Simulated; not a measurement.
# DyTe, r2SCAN: a self-consistent calculation at fixed positions

Program: an electronic-structure code (development build), plane waves with its own PAW datasets. The cell is a known structure type with other elements put in, at an estimated volume. It was generated, and needn't be a real material.

## Input

Lengths are in Å, energies in eV and positions fractional. Keys for the starting density, mixing and convergence are left out.

```yaml
crystal:
  lattice:
    - [0.0, 3.094688, 3.094688]
    - [3.094688, 0.0, 3.094688]
    - [3.094688, 3.094688, 0.0]
  atoms:
    - { symbol: Dy, position: [0.0, 0.0, 0.0] }
    - { symbol: Te, position: [0.5, 0.5, 0.5] }
kpoints:
  mp_grid: { grid: [5, 5, 5], shift: [0.0, 0.0, 0.0] }
magnetization:
  spin_polarized: false
scf:
  occupations: { method: fermi_dirac }
  lower_state_search: "off"
hamiltonian:
  pseudopotentials: { kind: paw }
  xc: r2scan
basis:
  ecutwfc: 500
```

## Result

- Free energy: -17611.4975 eV per cell, -8805.7487 eV per atom (its zero depends on the PAW datasets)
- Energy extrapolated to zero smearing: -17611.2996 eV per cell
- Valence electrons: 36
- k-points at the start of the run: 10
- Spin: not polarised

Electrons near each atom are the smooth valence density's integral over a sphere (radii in Å: Dy 1.40, Te 1.40). The spheres may overlap, only waves up to 11 Å⁻¹ are summed, and the values aren't ionic charges.

| Atom | Electrons |
|---|---|
| Dy 1 | 17.89 |
| Te 2 | 14.34 |

Long-wave Fourier components of the smooth valence density, as its integral over the cell times exp(-iG·r), in electrons:

| h k l | d, Å | Re | Im |
|---|---|---|---|
| 0 0 1 | 3.573 | 3.30 | 0.00 |
| 0 1 0 | 3.573 | 3.30 | 0.00 |
| 1 0 0 | 3.573 | 3.30 | 0.00 |
| 1 1 1 | 3.573 | 3.30 | 0.00 |
| 0 1 1 | 3.095 | 22.7 | 0.00 |
| 1 0 1 | 3.095 | 22.7 | 0.00 |
| 1 1 0 | 3.095 | 22.7 | 0.00 |
| 0 1 -1 | 2.188 | 16.4 | 0.00 |
| 1 0 -1 | 2.188 | 16.4 | 0.00 |
| 1 1 2 | 2.188 | 16.4 | 0.00 |
| 1 2 1 | 2.188 | 16.4 | 0.00 |
| 1 -1 0 | 2.188 | 16.4 | 0.00 |
| 2 1 1 | 2.188 | 16.4 | 0.00 |
| 0 1 2 | 1.866 | 2.65 | 0.00 |

A later search on this cell and these settings reached a state 215 meV per atom lower, so the state above isn't the ground state.
